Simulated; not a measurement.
# KCrTe6Cs2, PBE0: a self-consistent calculation at fixed positions

Program: an electronic-structure code (development build), plane waves with its own PAW datasets. The cell is a known structure type with other elements put in, at an estimated volume. It was generated, and needn't be a real material.

## Input

Lengths are in Å, energies in eV and positions fractional. Keys for the starting density, mixing and convergence are left out.

```yaml
crystal:
  lattice:
    - [0.0, 5.356276, 5.356276]
    - [5.356276, 0.0, 5.356276]
    - [5.356276, 5.356276, 0.0]
  atoms:
    - { symbol: K, position: [0.5, 0.5, 0.5] }
    - { symbol: Cr, position: [0.0, 0.0, 0.0] }
    - { symbol: Te, position: [0.785, 0.215, 0.215] }
    - { symbol: Te, position: [0.215, 0.785, 0.215] }
    - { symbol: Te, position: [0.215, 0.785, 0.785] }
    - { symbol: Te, position: [0.785, 0.215, 0.785] }
    - { symbol: Te, position: [0.215, 0.215, 0.785] }
    - { symbol: Te, position: [0.785, 0.785, 0.215] }
    - { symbol: Cs, position: [0.25, 0.25, 0.25] }
    - { symbol: Cs, position: [0.75, 0.75, 0.75] }
kpoints:
  mp_grid: { grid: [2, 2, 2], shift: [0, 0, 0] }
magnetization:
  spin_polarized: false
scf:
  occupations: { method: cold, width: 0.0199 }
hamiltonian:
  pseudopotentials: { kind: paw }
  xc: pbe0
basis:
  ecutwfc: 420
```

## Result

The hybrid ran on the mesh above. Its free energy and density were then corrected to a 3×3×3 mesh, by adding the change that a PBE run showed between the two meshes.

- Free energy: -58162.0672 eV per cell, -5816.2067 eV per atom (its zero depends on the PAW datasets)
- Valence electrons: 137
- k-points at the start of the run: 3
- Spin: not polarised

Electrons near each atom are the smooth valence density's integral over a sphere (radii in Å: K 1.40, Cr 1.40, Te 1.40, Cs 1.40). The spheres may overlap, only waves up to 11 Å⁻¹ are summed, and the values aren't ionic charges.

| Atom | Electrons |
|---|---|
| K 1 | 8.00 |
| Cr 2 | 15.05 |
| Te 3 | 14.23 |
| Te 4 | 14.23 |
| Te 5 | 14.23 |
| Te 6 | 14.23 |
| Te 7 | 14.23 |
| Te 8 | 14.23 |
| Cs 9 | 6.70 |
| Cs 10 | 6.70 |

Long-wave Fourier components of the smooth valence density, as its integral over the cell times exp(-iG·r), in electrons:

| h k l | d, Å | Re | Im |
|---|---|---|---|
| 0 1 0 | 6.185 | 23.1 | 0.00 |
| 1 0 0 | 6.185 | 23.1 | 0.00 |
| 1 1 1 | 6.185 | 23.1 | 0.00 |
| 0 0 1 | 6.185 | 23.1 | 0.00 |
| 0 1 1 | 5.356 | 36.1 | 0.00 |
| 1 0 1 | 5.356 | 36.1 | 0.00 |
| 1 1 0 | 5.356 | 36.1 | 0.00 |
| 1 -1 0 | 3.788 | 7.35 | 0.00 |
| 1 2 1 | 3.788 | 7.35 | 0.00 |
| 2 1 1 | 3.788 | 7.35 | 0.00 |
| 0 1 -1 | 3.788 | 7.35 | 0.00 |
| 1 0 -1 | 3.788 | 7.35 | 0.00 |
| 1 1 2 | 3.788 | 7.35 | 0.00 |
| 0 2 1 | 3.230 | 1.15 | 0.00 |

This state isn't known to be the ground state.
